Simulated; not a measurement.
# Sb4As2S4, r2SCAN: a self-consistent calculation at fixed positions

Program: an electronic-structure code (development build), plane waves with its own PAW datasets. The cell is a known structure type with other elements put in, at an estimated volume, with no exact symmetry. It was generated, and needn't be a real material.

## Input

Lengths are in Å, energies in eV and positions fractional. Keys for the starting density, mixing and convergence are left out.

```yaml
crystal:
  lattice:
    - [-0.04975589, 3.93256427, 0.09291086]
    - [5.40288881, -2.03383482, 0.02216609]
    - [-0.21628593, 1.70176104, -10.72015569]
  atoms:
    - { symbol: Sb, position: [0.836874, 0.740842, 0.813154] }
    - { symbol: Sb, position: [0.078959, 0.25018, 0.168729] }
    - { symbol: Sb, position: [0.819583, 0.213106, 0.575764] }
    - { symbol: Sb, position: [0.233168, 0.691764, 0.382979] }
    - { symbol: As, position: [0.295519, 0.747953, 0.986956] }
    - { symbol: As, position: [0.544314, 0.221742, 0.022797] }
    - { symbol: S, position: [0.218189, 0.203895, 0.792571] }
    - { symbol: S, position: [0.886058, 0.844728, 0.257978] }
    - { symbol: S, position: [0.600926, 0.801477, 0.610183] }
    - { symbol: S, position: [0.454088, 0.305488, 0.413924] }
kpoints:
  mp_grid: { grid: [5, 4, 2], shift: [0.0, 0.0, 0.5] }
magnetization:
  spin_polarized: false
scf:
  occupations: { method: gaussian, width: 0.2525 }
  lower_state_search: "off"
hamiltonian:
  pseudopotentials: { kind: paw }
  xc: r2scan
basis:
  ecutwfc: 500
```

## Result

- Free energy: -39347.4814 eV per cell, -3934.7481 eV per atom (its zero depends on the PAW datasets)
- Energy extrapolated to zero smearing: -39347.4629 eV per cell
- Valence electrons: 114
- k-points at the start of the run: 20
- Spin: not polarised

Electrons near each atom are the smooth valence density's integral over a sphere (radii in Å: Sb 1.40, As 1.40, S 1.32). The spheres may overlap, only waves up to 11 Å⁻¹ are summed, and the values aren't ionic charges.

| Atom | Electrons |
|---|---|
| Sb 1 | 13.03 |
| Sb 2 | 13.27 |
| Sb 3 | 13.07 |
| Sb 4 | 12.94 |
| As 5 | 13.97 |
| As 6 | 14.19 |
| S 7 | 5.22 |
| S 8 | 5.45 |
| S 9 | 5.47 |
| S 10 | 5.33 |

Long-wave Fourier components of the smooth valence density, as its integral over the cell times exp(-iG·r), in electrons:

| h k l | d, Å | Re | Im |
|---|---|---|---|
| 0 0 1 | 10.754 | 10.0 | -2.61 |
| 0 0 2 | 5.377 | 12.9 | 1.28 |
| 0 1 0 | 5.375 | 3.57 | -0.95 |
| 0 1 -1 | 4.869 | 11.4 | -3.43 |
| 0 1 1 | 4.748 | -5.48 | 3.70 |
| 0 1 -2 | 3.862 | 31.5 | 1.07 |
| 0 1 2 | 3.743 | -31.1 | -14.9 |
| 1 -1 0 | 3.689 | -10.5 | 4.59 |
| 1 -1 1 | 3.645 | 8.64 | -6.45 |
| 1 0 0 | 3.641 | 2.88 | -4.77 |
| 0 0 3 | 3.585 | 5.88 | -2.84 |
| 1 0 1 | 3.574 | -25.0 | -11.3 |
| 1 -1 -1 | 3.352 | -3.84 | -17.0 |
| 1 0 -1 | 3.335 | 10.2 | -6.46 |

This state isn't known to be the ground state.
